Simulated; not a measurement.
# Lu2Cr2O8, a composed functional: a self-consistent calculation at fixed positions

Program: an electronic-structure code (development build), plane waves with its own PAW datasets. The cell is a known structure type with other elements put in, at an estimated volume. It was generated, and needn't be a real material.

## Input

Lengths are in Å, energies in eV and positions fractional. Keys for the starting density, mixing and convergence are left out.

```yaml
crystal:
  lattice:
    - [0.0, 5.06131894, 0.0]
    - [5.06131894, 0.0, 0.0]
    - [2.53065947, 2.53065947, -5.53672676]
  atoms:
    - { symbol: Lu, position: [0.875, 0.625, 0.75] }
    - { symbol: Lu, position: [0.125, 0.375, 0.25] }
    - { symbol: Cr, position: [0.375, 0.125, 0.75] }
    - { symbol: Cr, position: [0.625, 0.875, 0.25] }
    - { symbol: O, position: [0.2158, 0.3579, 0.5822] }
    - { symbol: O, position: [0.8579, 0.202, 0.0822] }
    - { symbol: O, position: [0.702, 0.0599, 0.5822] }
    - { symbol: O, position: [0.5599, 0.7158, 0.0822] }
    - { symbol: O, position: [0.7842, 0.6421, 0.4178] }
    - { symbol: O, position: [0.1421, 0.798, 0.9178] }
    - { symbol: O, position: [0.298, 0.9401, 0.4178] }
    - { symbol: O, position: [0.4401, 0.2842, 0.9178] }
kpoints:
  mp_grid: { grid: [4, 4, 3], shift: [0.5, 0.5, 0.0] }
magnetization:
  spin_polarized: false
scf:
  occupations: { method: fermi_dirac }
  lower_state_search: "off"
hamiltonian:
  pseudopotentials: { kind: paw }
  xc: { exchange: { rpbe: 0.4, slater: 0.6 }, correlation: pbe }
basis:
  ecutwfc: 420
```

## Result

- Free energy: -40209.6133 eV per cell, -3350.8011 eV per atom (its zero depends on the PAW datasets)
- Energy extrapolated to zero smearing: -40209.4577 eV per cell
- Valence electrons: 126
- k-points at the start of the run: 24
- Spin: not polarised

Electrons near each atom are the smooth valence density's integral over a sphere (radii in Å: Lu 1.40, Cr 1.40, O 0.95). The spheres may overlap, only waves up to 11 Å⁻¹ are summed, and the values aren't ionic charges.

| Atom | Electrons |
|---|---|
| Lu 1 | 22.82 |
| Lu 2 | 22.82 |
| Cr 3 | 15.82 |
| Cr 4 | 15.82 |
| O 5 | 5.68 |
| O 6 | 5.68 |
| O 7 | 5.68 |
| O 8 | 5.68 |
| O 9 | 5.68 |
| O 10 | 5.68 |
| O 11 | 5.68 |
| O 12 | 5.68 |

Long-wave Fourier components of the smooth valence density, as its integral over the cell times exp(-iG·r), in electrons:

| h k l | d, Å | Re | Im |
|---|---|---|---|
| 0 1 0 | 4.603 | -9.02 | 0.00 |
| 0 1 1 | 4.603 | -9.02 | 0.00 |
| 1 0 0 | 4.603 | 9.02 | 0.00 |
| 1 0 1 | 4.603 | -9.02 | 0.00 |
| 1 1 0 | 3.006 | -53.1 | 0.00 |
| 1 1 2 | 3.006 | 53.1 | 0.00 |
| 1 -1 1 | 3.006 | 53.1 | 0.00 |
| 1 -1 -1 | 3.006 | -53.1 | 0.00 |
| 0 1 2 | 2.982 | 4.48 | 0.00 |
| 0 1 -1 | 2.982 | 4.48 | 0.00 |
| 1 0 2 | 2.982 | -4.48 | 0.00 |
| 1 0 -1 | 2.982 | 4.48 | 0.00 |
| 0 0 2 | 2.768 | -32.9 | 0.00 |
| 0 2 1 | 2.531 | 26.9 | 0.00 |

This state isn't known to be the ground state.
